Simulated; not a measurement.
# Yb4Ge4Ir4, PBE: a self-consistent calculation at fixed positions

Program: an electronic-structure code (development build), plane waves with its own PAW datasets. The cell is a slab in vacuum. It was generated, and needn't be a real material.

## Input

Lengths are in Å, energies in eV and positions fractional. Keys for the starting density, mixing and convergence are left out.

```yaml
crystal:
  lattice:
    - [4.263969, 0.0, 0.0]
    - [0.075816, -6.895655, 0.0]
    - [0.0, 0.0, 20.279701]
  atoms:
    - { symbol: Yb, position: [0.255731, 0.979101, 0.239055] }
    - { symbol: Yb, position: [0.742235, 0.4945, 0.044205] }
    - { symbol: Yb, position: [0.185538, 0.476624, 0.276444] }
    - { symbol: Yb, position: [0.747921, 0.988417, 0.083884] }
    - { symbol: Ge, position: [0.224774, 0.218778, 0.016145] }
    - { symbol: Ge, position: [0.733053, 0.293268, 0.204339] }
    - { symbol: Ge, position: [0.251371, 0.69093, 0.111948] }
    - { symbol: Ge, position: [0.735401, 0.775629, 0.316171] }
    - { symbol: Ir, position: [0.245453, 0.359377, 0.141759] }
    - { symbol: Ir, position: [0.747998, 0.166973, 0.327155] }
    - { symbol: Ir, position: [0.240865, 0.844622, 0.378427] }
    - { symbol: Ir, position: [0.795565, 0.655724, 0.176291] }
kpoints:
  mp_grid: { grid: [4, 3, 1], shift: [0.0, 0.0, 0.0] }
magnetization:
  spin_polarized: false
scf:
  occupations: { method: fermi_dirac }
  lower_state_search: "off"
hamiltonian:
  pseudopotentials: { kind: paw }
  xc: pbe
basis:
  ecutwfc: 420
```

## Result

- Free energy: -120102.0037 eV per cell, -10008.5003 eV per atom (its zero depends on the PAW datasets)
- Energy extrapolated to zero smearing: -120101.6561 eV per cell
- Valence electrons: 220
- k-points at the start of the run: 7
- Spin: not polarised

Electrons near each atom are the smooth valence density's integral over a sphere (radii in Å: Yb 1.40, Ge 1.40, Ir 1.40). The spheres may overlap, only waves up to 11 Å⁻¹ are summed, and the values aren't ionic charges.

| Atom | Electrons |
|---|---|
| Yb 1 | 22.05 |
| Yb 2 | 22.12 |
| Yb 3 | 22.13 |
| Yb 4 | 22.03 |
| Ge 5 | 12.84 |
| Ge 6 | 13.26 |
| Ge 7 | 13.44 |
| Ge 8 | 13.04 |
| Ir 9 | 16.10 |
| Ir 10 | 15.73 |
| Ir 11 | 15.72 |
| Ir 12 | 16.07 |

Long-wave Fourier components of the smooth valence density, as its integral over the cell times exp(-iG·r), in electrons:

| h k l | d, Å | Re | Im |
|---|---|---|---|
| 0 0 1 | 20.280 | 61.8 | -156 |
| 0 0 2 | 10.140 | -40.2 | -40.4 |
| 0 1 0 | 6.896 | -5.53 | 0.22 |
| 0 0 3 | 6.760 | 25.1 | -13.7 |
| 0 1 1 | 6.529 | -13.6 | -14.0 |
| 0 1 -1 | 6.529 | -24.9 | -16.8 |
| 0 1 2 | 5.702 | -9.53 | 14.7 |
| 0 1 -2 | 5.702 | 4.71 | -25.4 |
| 0 0 4 | 5.070 | 2.31 | -45.6 |
| 0 1 3 | 4.827 | 22.3 | -9.50 |
| 0 1 -3 | 4.827 | -5.34 | -1.89 |
| 1 0 0 | 4.264 | 9.85 | 0.81 |
| 1 0 1 | 4.173 | -4.78 | 7.70 |
| 1 0 -1 | 4.173 | 6.32 | 24.4 |

This state isn't known to be the ground state.
